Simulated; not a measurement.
# Lu2S4Rb2, a composed functional: a self-consistent calculation at fixed positions

Program: an electronic-structure code (development build), plane waves with its own PAW datasets. The cell is strained, with displaced atoms. It was generated, and needn't be a real material.

## Input

Lengths are in Å, energies in eV and positions fractional. Keys for the starting density, mixing and convergence are left out.

```yaml
crystal:
  lattice:
    - [6.110636, 3.641436, 0.022433]
    - [-1.918945, 3.437168, 0.015644]
    - [-0.052492, -2.287295, 7.425495]
  atoms:
    - { symbol: Lu, position: [0.25565, 0.717422, 0.503084] }
    - { symbol: Lu, position: [0.744869, 0.220067, 0.485842] }
    - { symbol: S, position: [0.097744, 0.344202, 0.695964] }
    - { symbol: S, position: [0.635771, 0.864507, 0.691623] }
    - { symbol: S, position: [0.392105, 0.174358, 0.315949] }
    - { symbol: S, position: [0.886098, 0.65714, 0.304344] }
    - { symbol: Rb, position: [0.977759, 0.986976, 0.013859] }
    - { symbol: Rb, position: [0.495908, 0.527809, 0.004794] }
kpoints:
  mp_grid: { grid: [3, 5, 3], shift: [0.0, 0.0, 0.5] }
magnetization:
  spin_polarized: false
scf:
  occupations: { method: methfessel_paxton, width: 0.0158 }
  lower_state_search: "off"
hamiltonian:
  pseudopotentials: { kind: paw }
  xc: { exchange: { rpw86: 0.53, b88: 0.47 }, correlation: pbe }
total_charge: -1
basis:
  ecutwfc: 420
```

## Result

- Free energy: -39806.7784 eV per cell, -4975.8473 eV per atom (its zero depends on the PAW datasets)
- Energy extrapolated to zero smearing: -39806.7784 eV per cell
- Valence electrons: 93
- k-points at the start of the run: 23
- Spin: not polarised

Electrons near each atom are the smooth valence density's integral over a sphere (radii in Å: Lu 1.40, S 1.32, Rb 1.40). The spheres may overlap, only waves up to 11 Å⁻¹ are summed, and the values aren't ionic charges.

| Atom | Electrons |
|---|---|
| Lu 1 | 22.89 |
| Lu 2 | 22.98 |
| S 3 | 5.42 |
| S 4 | 5.45 |
| S 5 | 5.51 |
| S 6 | 5.49 |
| Rb 7 | 7.54 |
| Rb 8 | 7.52 |

Long-wave Fourier components of the smooth valence density, as its integral over the cell times exp(-iG·r), in electrons:

| h k l | d, Å | Re | Im |
|---|---|---|---|
| 0 0 1 | 7.437 | -38.5 | -2.37 |
| 1 0 0 | 7.029 | -0.88 | 1.97 |
| 1 0 -1 | 5.544 | -0.36 | 0.18 |
| 1 0 1 | 4.761 | 3.29 | 0.97 |
| 0 1 0 | 3.811 | -0.21 | 0.80 |
| 0 1 -1 | 3.797 | 1.98 | 1.67 |
| 0 0 2 | 3.718 | 37.3 | 1.68 |
| 2 0 0 | 3.514 | -25.5 | 1.87 |
| 1 0 -2 | 3.514 | 1.17 | 0.85 |
| 1 1 -1 | 3.438 | -25.6 | -5.20 |
| 2 0 -1 | 3.381 | 33.3 | 0.98 |
| 1 -1 0 | 3.365 | -24.7 | 8.48 |
| 1 1 0 | 3.336 | 32.7 | 8.44 |
| 1 -1 1 | 3.251 | 32.4 | -5.58 |

This state isn't known to be the ground state.
